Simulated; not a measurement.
# Cu5Sr, a composed functional: a self-consistent calculation at fixed positions

Program: an electronic-structure code (development build), plane waves with its own PAW datasets. The cell is a known structure type with other elements put in, at an estimated volume. It was generated, and needn't be a real material.

## Input

Lengths are in Å, energies in eV and positions fractional. Keys for the starting density, mixing and convergence are left out.

```yaml
crystal:
  lattice:
    - [2.670086, 4.62472, 0.0]
    - [-2.670086, 4.62472, 0.0]
    - [0.0, 0.0, 4.357057]
  atoms:
    - { symbol: Cu, position: [0.3333, 0.3334, 0.0], spin: 1.0 }
    - { symbol: Cu, position: [0.6666, 0.6667, 0.0], spin: 1.0 }
    - { symbol: Cu, position: [0.5, 0.5, 0.5], spin: 1.0 }
    - { symbol: Cu, position: [0.5, 0.0, 0.5], spin: 1.0 }
    - { symbol: Cu, position: [0.0, 0.5, 0.5], spin: 1.0 }
    - { symbol: Sr, position: [0.0, 0.0, 0.0] }
kpoints:
  mp_grid: { grid: [2, 2, 3], shift: [0, 0, 0] }
magnetization:
  spin_polarized: true
scf:
  occupations: { method: fermi_dirac }
hamiltonian:
  pseudopotentials: { kind: paw }
  xc:
    exchange: pbe
    correlation: pbe
    exx: { coeff: 0.133, omega: 0.14 }
basis:
  ecutwfc: 420
```

## Result

The hybrid ran on the mesh above. Its free energy and density were then corrected to a 4×4×4 mesh, by adding the change that a PBE run showed between the two meshes.

- Free energy: -36668.7055 eV per cell, -6111.4509 eV per atom (its zero depends on the PAW datasets)
- Valence electrons: 105
- k-points at the start of the run: 6
- Spin: collinear, with every site's spin moment under 0.01 μB

Electrons near each atom are the smooth valence density's integral over a sphere (radii in Å: Cu 1.40, Sr 1.40). The spheres may overlap, only waves up to 11 Å⁻¹ are summed, and the values aren't ionic charges.

| Atom | Electrons |
|---|---|
| Cu 1 | 18.45 |
| Cu 2 | 18.45 |
| Cu 3 | 18.43 |
| Cu 4 | 18.43 |
| Cu 5 | 18.43 |
| Sr 6 | 7.96 |

Long-wave Fourier components of the smooth valence density, as its integral over the cell times exp(-iG·r), in electrons:

| h k l | d, Å | Re | Im |
|---|---|---|---|
| 0 1 0 | 4.625 | -27.0 | 0.01 |
| 1 0 0 | 4.625 | -27.0 | -0.01 |
| 1 1 0 | 4.625 | -26.9 | 0.00 |
| 0 0 1 | 4.357 | -10.0 | 0.00 |
| 0 1 1 | 3.171 | 4.93 | 0.00 |
| 0 1 -1 | 3.171 | 4.93 | 0.00 |
| 1 0 1 | 3.171 | 4.93 | 0.00 |
| 1 0 -1 | 3.171 | 4.93 | 0.00 |
| 1 1 1 | 3.171 | 4.94 | 0.00 |
| 1 1 -1 | 3.171 | 4.94 | 0.00 |
| 1 -1 0 | 2.670 | 17.8 | 0.02 |
| 1 2 0 | 2.670 | 17.8 | -0.01 |
| 2 1 0 | 2.670 | 17.8 | 0.01 |
| 0 2 0 | 2.312 | 28.4 | 0.01 |

This state isn't known to be the ground state.
